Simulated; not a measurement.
# KClHGeGaIn, PBE: a self-consistent calculation at fixed positions

Program: an electronic-structure code (development build), plane waves with its own PAW datasets. The cell is a stack of two films. It was generated, and needn't be a real material.

## Input

Lengths are in Å, energies in eV and positions fractional. Keys for the starting density, mixing and convergence are left out.

```yaml
crystal:
  lattice:
    - [4.188272, -0.013402, 0.036422]
    - [2.10574, -3.847123, -0.047523]
    - [0.074311, 0.154862, 9.085373]
  atoms:
    - { symbol: K, position: [0.366301, 0.614932, 0.343993] }
    - { symbol: Cl, position: [0.739699, 0.899279, 0.119983] }
    - { symbol: H, position: [0.787628, 0.459559, 0.844792] }
    - { symbol: Ge, position: [0.470943, 0.081713, 0.580248] }
    - { symbol: Ga, position: [0.81286, 0.427364, 0.672421] }
    - { symbol: In, position: [0.127675, 0.759436, 0.840811] }
kpoints:
  mp_grid: { grid: [5, 5, 2], shift: [0.5, 0.0, 0.0] }
magnetization:
  spin_polarized: false
scf:
  occupations: { method: fermi_dirac }
  lower_state_search: "off"
hamiltonian:
  pseudopotentials: { kind: paw }
  xc: pbe
basis:
  ecutwfc: 420
```

## Result

- Free energy: -16310.5081 eV per cell, -2718.4180 eV per atom (its zero depends on the PAW datasets)
- Energy extrapolated to zero smearing: -16310.4663 eV per cell
- Valence electrons: 57
- k-points at the start of the run: 26
- Spin: not polarised

Electrons near each atom are the smooth valence density's integral over a sphere (radii in Å: K 1.40, Cl 1.28, H 0.66, Ge 1.40, Ga 1.40, In 1.40). The spheres may overlap, only waves up to 11 Å⁻¹ are summed, and the values aren't ionic charges.

| Atom | Electrons |
|---|---|
| K 1 | 7.86 |
| Cl 2 | 6.17 |
| H 3 | 0.68 |
| Ge 4 | 12.87 |
| Ga 5 | 12.31 |
| In 6 | 11.28 |

Long-wave Fourier components of the smooth valence density, as its integral over the cell times exp(-iG·r), in electrons:

| h k l | d, Å | Re | Im |
|---|---|---|---|
| 0 0 1 | 9.080 | -10.2 | 16.9 |
| 0 0 2 | 4.540 | -6.50 | -8.33 |
| 0 1 0 | 3.839 | -0.62 | 5.70 |
| 1 1 0 | 3.687 | 0.09 | 2.58 |
| 1 0 0 | 3.666 | -4.72 | 1.88 |
| 0 1 -1 | 3.580 | -3.34 | 13.3 |
| 0 1 1 | 3.493 | 5.06 | 8.31 |
| 1 0 1 | 3.437 | 9.23 | 6.77 |
| 1 1 -1 | 3.418 | 0.92 | 7.65 |
| 1 1 1 | 3.414 | 12.4 | 4.37 |
| 1 0 -1 | 3.363 | 15.4 | -6.65 |
| 0 0 3 | 3.027 | 2.84 | 6.00 |
| 0 1 -2 | 2.982 | 25.7 | 2.29 |
| 1 0 2 | 2.897 | 8.30 | 4.95 |

This state isn't known to be the ground state.
